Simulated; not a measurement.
# VSe2Cu2, r2SCAN: a self-consistent calculation at fixed positions

Program: an electronic-structure code (development build), plane waves with its own PAW datasets. The cell is a known structure type with other elements put in, at an estimated volume. It was generated, and needn't be a real material.

## Input

Lengths are in Å, energies in eV and positions fractional. Keys for the starting density, mixing and convergence are left out.

```yaml
crystal:
  lattice:
    - [0.0, 3.785416, 0.0]
    - [3.785416, 0.0, 0.0]
    - [1.892708, 1.892708, -6.177303]
  atoms:
    - { symbol: V, position: [0.0, 0.0, 0.0] }
    - { symbol: Se, position: [0.3614, 0.3614, 0.2772] }
    - { symbol: Se, position: [0.6386, 0.6386, 0.7228] }
    - { symbol: Cu, position: [0.75, 0.25, 0.5] }
    - { symbol: Cu, position: [0.25, 0.75, 0.5] }
kpoints:
  mp_grid: { grid: [5, 5, 3], shift: [0.5, 0.5, 0.5] }
magnetization:
  spin_polarized: false
scf:
  occupations: { method: fermi_dirac, width: 0.0543 }
  lower_state_search: "off"
hamiltonian:
  pseudopotentials: { kind: paw }
  xc: r2scan
basis:
  ecutwfc: 500
```

## Result

- Free energy: -27133.5710 eV per cell, -5426.7142 eV per atom (its zero depends on the PAW datasets)
- Energy extrapolated to zero smearing: -27133.5464 eV per cell
- Valence electrons: 83
- k-points at the start of the run: 24
- Spin: not polarised

Electrons near each atom are the smooth valence density's integral over a sphere (radii in Å: V 1.40, Se 1.40, Cu 1.40). The spheres may overlap, only waves up to 11 Å⁻¹ are summed, and the values aren't ionic charges.

| Atom | Electrons |
|---|---|
| V 1 | 11.42 |
| Se 2 | 15.26 |
| Se 3 | 15.26 |
| Cu 4 | 18.98 |
| Cu 5 | 18.98 |

Long-wave Fourier components of the smooth valence density, as its integral over the cell times exp(-iG·r), in electrons:

| h k l | d, Å | Re | Im |
|---|---|---|---|
| 0 0 1 | 6.177 | -28.9 | 0.00 |
| 0 1 0 | 3.619 | -6.37 | 0.00 |
| 0 1 1 | 3.619 | -6.37 | 0.00 |
| 1 0 0 | 3.619 | -6.37 | 0.00 |
| 1 0 1 | 3.619 | -6.37 | 0.00 |
| 0 0 2 | 3.089 | 17.1 | 0.00 |
| 0 1 2 | 2.787 | 25.7 | 0.00 |
| 0 1 -1 | 2.787 | 25.7 | 0.00 |
| 1 0 2 | 2.787 | 25.7 | 0.00 |
| 1 0 -1 | 2.787 | 25.7 | 0.00 |
| 1 1 1 | 2.677 | 0.12 | 0.00 |
| 1 -1 0 | 2.677 | 0.12 | 0.00 |
| 1 1 0 | 2.456 | 30.2 | 0.00 |
| 1 1 2 | 2.456 | 30.2 | 0.00 |

This state isn't known to be the ground state.
